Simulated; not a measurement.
# Pb4Co2Te2O12, PBE: a self-consistent calculation at fixed positions

Program: an electronic-structure code (development build), plane waves with its own PAW datasets. The cell is a slab in vacuum. It was generated, and needn't be a real material.

## Input

Lengths are in Å, energies in eV and positions fractional. Keys for the starting density, mixing and convergence are left out.

```yaml
crystal:
  lattice:
    - [10.0104, 0.0, 0.0]
    - [1.61472, 5.617156, 0.0]
    - [0.0, 0.0, 20.839182]
  atoms:
    - { symbol: Pb, position: [0.081904, 0.657638, 0.045538] }
    - { symbol: Pb, position: [0.633423, 0.373253, 0.165406] }
    - { symbol: Pb, position: [0.35787, 0.032177, 0.102301] }
    - { symbol: Pb, position: [0.909242, 0.746799, 0.220051] }
    - { symbol: Co, position: [0.719028, 0.850683, 0.078288], spin: 3.0 }
    - { symbol: Co, position: [0.260263, 0.58576, 0.186589], spin: 3.0 }
    - { symbol: Te, position: [0.441108, 0.457398, 0.015086] }
    - { symbol: Te, position: [0.99408, 0.190407, 0.13356] }
    - { symbol: O, position: [0.07836, 0.149861, 0.049764] }
    - { symbol: O, position: [0.637743, 0.884367, 0.166212] }
    - { symbol: O, position: [0.865918, 0.50108, 0.102982] }
    - { symbol: O, position: [0.403731, 0.242833, 0.221765] }
    - { symbol: O, position: [0.359277, 0.507004, 0.099933] }
    - { symbol: O, position: [0.917401, 0.245408, 0.219592] }
    - { symbol: O, position: [0.588808, 0.170954, 0.046335] }
    - { symbol: O, position: [0.126459, 0.923378, 0.161143] }
    - { symbol: O, position: [0.85426, 0.033955, 0.104606] }
    - { symbol: O, position: [0.405697, 0.755604, 0.225727] }
    - { symbol: O, position: [0.588697, 0.63662, 0.041123] }
    - { symbol: O, position: [0.115343, 0.387745, 0.161786] }
kpoints:
  mp_grid: { grid: [2, 3, 1], shift: [0.0, 0.0, 0.0] }
magnetization:
  spin_polarized: true
scf:
  occupations: { method: fermi_dirac }
hamiltonian:
  pseudopotentials: { kind: paw }
  xc: pbe
basis:
  ecutwfc: 420
```

## Result

- Free energy: -78626.1206 eV per cell, -3931.3060 eV per atom (its zero depends on the PAW datasets)
- Energy extrapolated to zero smearing: -78625.9678 eV per cell
- Valence electrons: 194
- k-points at the start of the run: 4
- Spin: collinear
- Total spin moment of the cell: about 7.9 μB

Electrons near each atom are the smooth valence density's integral over a sphere (radii in Å: Pb 1.40, Co 1.39, Te 1.40, O 0.95). The spheres may overlap, only waves up to 11 Å⁻¹ are summed, and the values aren't ionic charges. The spin moments are the program's own, from other spheres that don't overlap.

| Atom | Electrons | Spin moment, μB |
|---|---|---|
| Pb 1 | 11.68 | -0.01 |
| Pb 2 | 11.66 | 0.00 |
| Pb 3 | 11.69 | -0.02 |
| Pb 4 | 11.66 | 0.00 |
| Co 5 | 16.29 | 2.39 |
| Co 6 | 16.13 | 2.48 |
| Te 7 | 14.25 | 0.01 |
| Te 8 | 15.25 | 0.01 |
| O 9 | 5.61 | 0.02 |
| O 10 | 5.41 | 0.46 |
| O 11 | 5.59 | 0.06 |
| O 12 | 5.28 | 0.83 |
| O 13 | 5.65 | 0.04 |
| O 14 | 5.59 | 0.04 |
| O 15 | 5.58 | 0.04 |
| O 16 | 5.74 | 0.04 |
| O 17 | 5.66 | 0.06 |
| O 18 | 5.28 | 0.90 |
| O 19 | 5.50 | 0.03 |
| O 20 | 5.63 | 0.06 |

Long-wave Fourier components of the smooth valence density, as its integral over the cell times exp(-iG·r), in electrons:

| h k l | d, Å | Re | Im |
|---|---|---|---|
| 0 0 1 | 20.839 | 125 | -123 |
| 0 0 2 | 10.420 | 1.83 | -127 |
| 1 0 0 | 9.621 | 1.02 | -4.29 |
| 1 0 1 | 8.735 | -8.25 | -9.61 |
| 1 0 -1 | 8.735 | -1.29 | 8.61 |
| 1 0 2 | 7.069 | -14.1 | -2.43 |
| 1 0 -2 | 7.069 | -15.8 | 13.4 |
| 0 0 3 | 6.946 | -46.5 | -47.9 |
| 1 0 3 | 5.632 | -7.67 | 4.34 |
| 1 0 -3 | 5.632 | -29.2 | 3.32 |
| 0 1 0 | 5.617 | -12.8 | 5.24 |
| 1 1 0 | 5.566 | 9.04 | 19.2 |
| 0 1 1 | 5.424 | -4.09 | 6.81 |
| 0 1 -1 | 5.424 | -10.7 | -3.23 |

This state isn't known to be the ground state.
